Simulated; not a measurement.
# BiNdF6, LDA: a self-consistent calculation at fixed positions

Program: an electronic-structure code (development build), plane waves with its own PAW datasets. The cell is a known structure type with other elements put in, at an estimated volume. It was generated, and needn't be a real material.

## Input

Lengths are in Å, energies in eV and positions fractional. Keys for the starting density, mixing and convergence are left out.

```yaml
crystal:
  lattice:
    - [5.658228, 0.0, 0.0]
    - [-2.829114, 4.900172, 0.0]
    - [0.0, -3.266778, 5.229132]
  atoms:
    - { symbol: Bi, position: [0.0, 0.0, 0.0] }
    - { symbol: Nd, position: [0.5, 0.0, 0.5] }
    - { symbol: F, position: [0.399, 0.214, 0.24] }
    - { symbol: F, position: [0.026, 0.425, 0.24] }
    - { symbol: F, position: [0.815, 0.841, 0.24] }
    - { symbol: F, position: [0.601, 0.786, 0.76] }
    - { symbol: F, position: [0.974, 0.575, 0.76] }
    - { symbol: F, position: [0.185, 0.159, 0.76] }
kpoints:
  mp_grid: { grid: [4, 4, 4], shift: [0.0, 0.0, 0.5] }
magnetization:
  spin_polarized: false
scf:
  occupations: { method: gaussian, width: 0.1234 }
  lower_state_search: "off"
hamiltonian:
  pseudopotentials: { kind: paw }
  xc: lda
basis:
  ecutwfc: 420
```

## Result

- Free energy: -23994.6450 eV per cell, -2999.3306 eV per atom (its zero depends on the PAW datasets)
- Energy extrapolated to zero smearing: -23994.4740 eV per cell
- Valence electrons: 71
- k-points at the start of the run: 12
- Spin: not polarised

Electrons near each atom are the smooth valence density's integral over a sphere (radii in Å: Bi 1.40, Nd 1.40, F 0.96). The spheres may overlap, only waves up to 11 Å⁻¹ are summed, and the values aren't ionic charges.

| Atom | Electrons |
|---|---|
| Bi 1 | 13.14 |
| Nd 2 | 11.20 |
| F 3 | 6.68 |
| F 4 | 6.68 |
| F 5 | 6.68 |
| F 6 | 6.68 |
| F 7 | 6.68 |
| F 8 | 6.68 |

Long-wave Fourier components of the smooth valence density, as its integral over the cell times exp(-iG·r), in electrons:

| h k l | d, Å | Re | Im |
|---|---|---|---|
| 0 0 1 | 5.229 | 3.77 | 0.00 |
| 0 1 -1 | 4.677 | 8.83 | 0.00 |
| 1 0 0 | 4.677 | 8.83 | 0.00 |
| 1 -1 0 | 4.677 | 8.83 | 0.00 |
| 0 1 0 | 4.156 | 17.3 | 0.00 |
| 1 0 -1 | 4.156 | 17.3 | 0.00 |
| 1 -1 1 | 4.156 | 17.3 | 0.00 |
| 0 1 -2 | 3.062 | 17.0 | 0.00 |
| 1 0 1 | 3.062 | 17.0 | 0.00 |
| 1 -1 -1 | 3.062 | 17.0 | 0.00 |
| 1 1 -1 | 2.829 | -0.47 | 0.00 |
| 1 -2 1 | 2.829 | -0.47 | 0.00 |
| 2 -1 0 | 2.829 | -0.47 | 0.00 |
| 0 1 1 | 2.642 | -4.84 | 0.00 |

This state isn't known to be the ground state.
